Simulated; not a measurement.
# Tl2S4Cr2, r2SCAN +U: a self-consistent calculation at fixed positions

Program: an electronic-structure code (development build), plane waves with its own PAW datasets. The cell matches entry 1530653 of the Crystallography Open Database, at 1.031 times its volume per atom.

## Input

Lengths are in Å, energies in eV and positions fractional. Keys for the starting density, mixing and convergence are left out.

```yaml
crystal:
  lattice:
    - [1.78709433, 1.03177674, 7.38140676]
    - [-3.57418867, 2.06355348, 14.76281351]
    - [0.0, -2.06356359, 7.38140676]
  atoms:
    - { symbol: Tl, position: [0.1667, 0.08335, 0.1667] }
    - { symbol: Tl, position: [0.1667, 0.58335, 0.1667] }
    - { symbol: S, position: [0.39, 0.195, 0.39] }
    - { symbol: S, position: [0.39, 0.695, 0.39] }
    - { symbol: Cr, position: [0.0, 0.0, 0.0], spin: -1.0 }
    - { symbol: Cr, position: [0.0, 0.5, 0.0], spin: -1.0 }
    - { symbol: S, position: [0.61, 0.305, 0.61] }
    - { symbol: S, position: [0.61, 0.805, 0.61] }
kpoints:
  mp_grid: { grid: [6, 3, 6], shift: [0.0, 0.0, 0.0] }
magnetization:
  spin_polarized: true
scf:
  occupations: { method: methfessel_paxton, width: 0.0206 }
  lower_state_search: "off"
hamiltonian:
  pseudopotentials: { kind: paw }
  xc: r2scan
  hubbard:
    projectors: all-electron-ortho-atomic
    sites: [{ species: Cr, l: d, u_eff: 4.69 }]
basis:
  ecutwfc: 500
```

## Result

- Free energy: -33307.4498 eV per cell, -4163.4312 eV per atom (its zero depends on the PAW datasets)
- Valence electrons: 78
- Spin: collinear
- Total spin moment of the cell: about -6.0 μB

Electrons near each atom are the smooth valence density's integral over a sphere (radii in Å: Tl 1.40, S 1.32, Cr 1.40). The spheres may overlap, only waves up to 11 Å⁻¹ are summed, and the values aren't ionic charges. The spin moments are the program's own, from other spheres that don't overlap.

| Atom | Electrons | Spin moment, μB |
|---|---|---|
| Tl 1 | 11.18 | 0.02 |
| Tl 2 | 11.18 | 0.02 |
| S 3 | 5.45 | 0.19 |
| S 4 | 5.45 | 0.19 |
| Cr 5 | 13.34 | -3.11 |
| Cr 6 | 13.34 | -3.11 |
| S 7 | 5.46 | 0.19 |
| S 8 | 5.46 | 0.19 |

Long-wave Fourier components of the smooth valence density, as the integral over the cell of the density times exp(-iG·r), in electrons:

| h k l | d, Å | Re | Im |
|---|---|---|---|
| 1 2 1 | 7.381 | 13.1 | 0.02 |
| 2 4 2 | 3.691 | 29.8 | -0.02 |
| 0 0 1 | 3.066 | 17.4 | -12.3 |
| 1 0 0 | 3.066 | 17.4 | -12.3 |
| 0 2 0 | 3.066 | 17.4 | -12.3 |
| 1 2 0 | 2.981 | 13.7 | -12.0 |
| 0 2 1 | 2.981 | 13.7 | -12.0 |
| 1 0 1 | 2.981 | 13.7 | -12.0 |
| 1 2 2 | 2.702 | 3.13 | 10.7 |
| 2 2 1 | 2.702 | 3.13 | 10.7 |
| 1 4 1 | 2.702 | 3.13 | 10.7 |
| 2 4 1 | 2.537 | 29.3 | 9.87 |
| 1 4 2 | 2.537 | 29.3 | 9.87 |
| 2 2 2 | 2.537 | 29.3 | 9.87 |

This state isn't known to be the ground state.
